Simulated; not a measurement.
# Ge2Ag2Ca, r2SCAN: a self-consistent calculation at fixed positions

Program: an electronic-structure code (development build), plane waves with its own PAW datasets. The cell is a crystal's, with a point defect. It was generated, and needn't be a real material.

## Input

Lengths are in Å, energies in eV and positions fractional. Keys for the starting density, mixing and convergence are left out.

```yaml
crystal:
  lattice:
    - [-0.040389, 4.333867, -0.017741]
    - [4.292916, -0.040389, 0.029277]
    - [2.089313, 2.169131, -5.520391]
  atoms:
    - { symbol: Ge, position: [0.785703, 0.213971, 0.491989] }
    - { symbol: Ag, position: [0.25874, 0.75822, 0.468762] }
    - { symbol: Ag, position: [0.403656, 0.388007, 0.184] }
    - { symbol: Ge, position: [0.631637, 0.564884, 0.781099] }
    - { symbol: Ca, position: [0.945239, 0.999946, 0.045953] }
kpoints:
  mp_grid: { grid: [5, 5, 3], shift: [0.5, 0.0, 0.5] }
magnetization:
  spin_polarized: false
scf:
  occupations: { method: fermi_dirac }
  lower_state_search: "off"
hamiltonian:
  pseudopotentials: { kind: paw }
  xc: r2scan
basis:
  ecutwfc: 500
```

## Result

- Free energy: -25635.6783 eV per cell, -5127.1357 eV per atom (its zero depends on the PAW datasets)
- Energy extrapolated to zero smearing: -25635.6461 eV per cell
- Valence electrons: 76
- k-points at the start of the run: 38
- Spin: not polarised

Electrons near each atom are the smooth valence density's integral over a sphere (radii in Å: Ge 1.40, Ag 1.40, Ca 1.40). The spheres may overlap, only waves up to 11 Å⁻¹ are summed, and the values aren't ionic charges.

| Atom | Electrons |
|---|---|
| Ge 1 | 12.86 |
| Ag 2 | 18.17 |
| Ag 3 | 18.43 |
| Ge 4 | 13.16 |
| Ca 5 | 8.40 |

Long-wave Fourier components of the smooth valence density, as its integral over the cell times exp(-iG·r), in electrons:

| h k l | d, Å | Re | Im |
|---|---|---|---|
| 0 0 1 | 5.526 | -11.8 | -9.36 |
| 1 0 1 | 4.045 | -19.5 | 6.27 |
| 1 0 0 | 4.023 | -11.8 | -2.06 |
| 0 1 0 | 4.019 | -11.5 | -1.16 |
| 0 1 1 | 3.983 | -14.1 | -8.73 |
| 1 -1 0 | 3.078 | 5.30 | 0.98 |
| 1 1 1 | 3.021 | 5.29 | 1.94 |
| 1 0 2 | 2.818 | 15.1 | -0.16 |
| 0 1 -1 | 2.814 | 5.81 | -3.35 |
| 1 0 -1 | 2.796 | 12.4 | 1.54 |
| 0 1 2 | 2.777 | 10.2 | 4.83 |
| 0 0 2 | 2.763 | 7.91 | -2.64 |
| 1 -1 1 | 2.707 | 33.7 | -4.61 |
| 1 -1 -1 | 2.672 | 26.9 | -2.43 |

This state isn't known to be the ground state.
